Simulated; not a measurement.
# La3Os2Br9S, PBE: a self-consistent calculation at fixed positions

Program: an electronic-structure code (development build), plane waves with its own PAW datasets. The cell is a crystal's, with a point defect. It was generated, and needn't be a real material.

## Input

Lengths are in Å, energies in eV and positions fractional. Keys for the starting density, mixing and convergence are left out.

```yaml
crystal:
  lattice:
    - [4.958889, 4.976941, 0.000921]
    - [4.907636, -4.926023, -0.006172]
    - [3.779959, 0.013897, -7.827456]
  atoms:
    - { symbol: La, position: [0.513285, 0.511119, 0.992056] }
    - { symbol: La, position: [0.250109, 0.732731, 0.489302] }
    - { symbol: La, position: [0.75877, 0.248039, 0.50707] }
    - { symbol: Os, position: [0.108757, 0.132736, 0.857948] }
    - { symbol: Os, position: [0.854944, 0.864186, 0.187052] }
    - { symbol: Br, position: [0.881961, 0.869753, 0.875399] }
    - { symbol: Br, position: [0.150364, 0.123313, 0.102944] }
    - { symbol: Br, position: [0.396904, 0.896186, 0.784687] }
    - { symbol: Br, position: [0.13149, 0.620881, 0.20772] }
    - { symbol: Br, position: [0.630191, 0.120944, 0.234507] }
    - { symbol: Br, position: [0.930256, 0.389053, 0.779679] }
    - { symbol: Br, position: [0.396979, 0.399567, 0.724698] }
    - { symbol: S, position: [0.59073, 0.593019, 0.311978] }
    - { symbol: Br, position: [0.152871, 0.17062, 0.540567] }
    - { symbol: Br, position: [0.821588, 0.80887, 0.476285] }
kpoints:
  mp_grid: { grid: [3, 3, 3], shift: [0.0, 0.0, 0.5] }
magnetization:
  spin_polarized: false
scf:
  occupations: { method: fermi_dirac }
  lower_state_search: "off"
hamiltonian:
  pseudopotentials: { kind: paw }
  xc: pbe
basis:
  ecutwfc: 420
```

## Result

- Free energy: -67479.9009 eV per cell, -4498.6601 eV per atom (its zero depends on the PAW datasets)
- Energy extrapolated to zero smearing: -67479.7148 eV per cell
- Valence electrons: 134
- k-points at the start of the run: 14
- Spin: not polarised

Electrons near each atom are the smooth valence density's integral over a sphere (radii in Å: La 1.40, Os 1.40, Br 1.40, S 1.32). The spheres may overlap, only waves up to 11 Å⁻¹ are summed, and the values aren't ionic charges.

| Atom | Electrons |
|---|---|
| La 1 | 8.17 |
| La 2 | 8.17 |
| La 3 | 8.16 |
| Os 4 | 15.48 |
| Os 5 | 15.07 |
| Br 6 | 6.33 |
| Br 7 | 6.51 |
| Br 8 | 6.16 |
| Br 9 | 6.18 |
| Br 10 | 6.23 |
| Br 11 | 6.45 |
| Br 12 | 6.30 |
| S 13 | 5.47 |
| Br 14 | 6.22 |
| Br 15 | 6.30 |

Long-wave Fourier components of the smooth valence density, as its integral over the cell times exp(-iG·r), in electrons:

| h k l | d, Å | Re | Im |
|---|---|---|---|
| 0 0 1 | 7.825 | 4.64 | 0.43 |
| 1 0 0 | 6.645 | 16.8 | 0.84 |
| 0 1 0 | 6.580 | 13.6 | 0.47 |
| 1 0 1 | 6.144 | 23.6 | -1.72 |
| 0 1 1 | 6.101 | 26.1 | -3.60 |
| 1 -1 0 | 4.951 | 28.1 | 4.92 |
| 1 1 1 | 4.881 | 22.9 | -4.05 |
| 1 1 0 | 4.441 | 11.8 | -0.37 |
| 1 0 -1 | 4.408 | -12.4 | -4.60 |
| 0 1 -1 | 4.386 | -13.3 | -0.85 |
| 1 -1 -1 | 4.187 | 24.2 | -0.78 |
| 1 -1 1 | 4.181 | 20.8 | -0.09 |
| 1 0 2 | 3.985 | 0.75 | -2.40 |
| 0 1 2 | 3.975 | -1.31 | -1.94 |

This state isn't known to be the ground state.
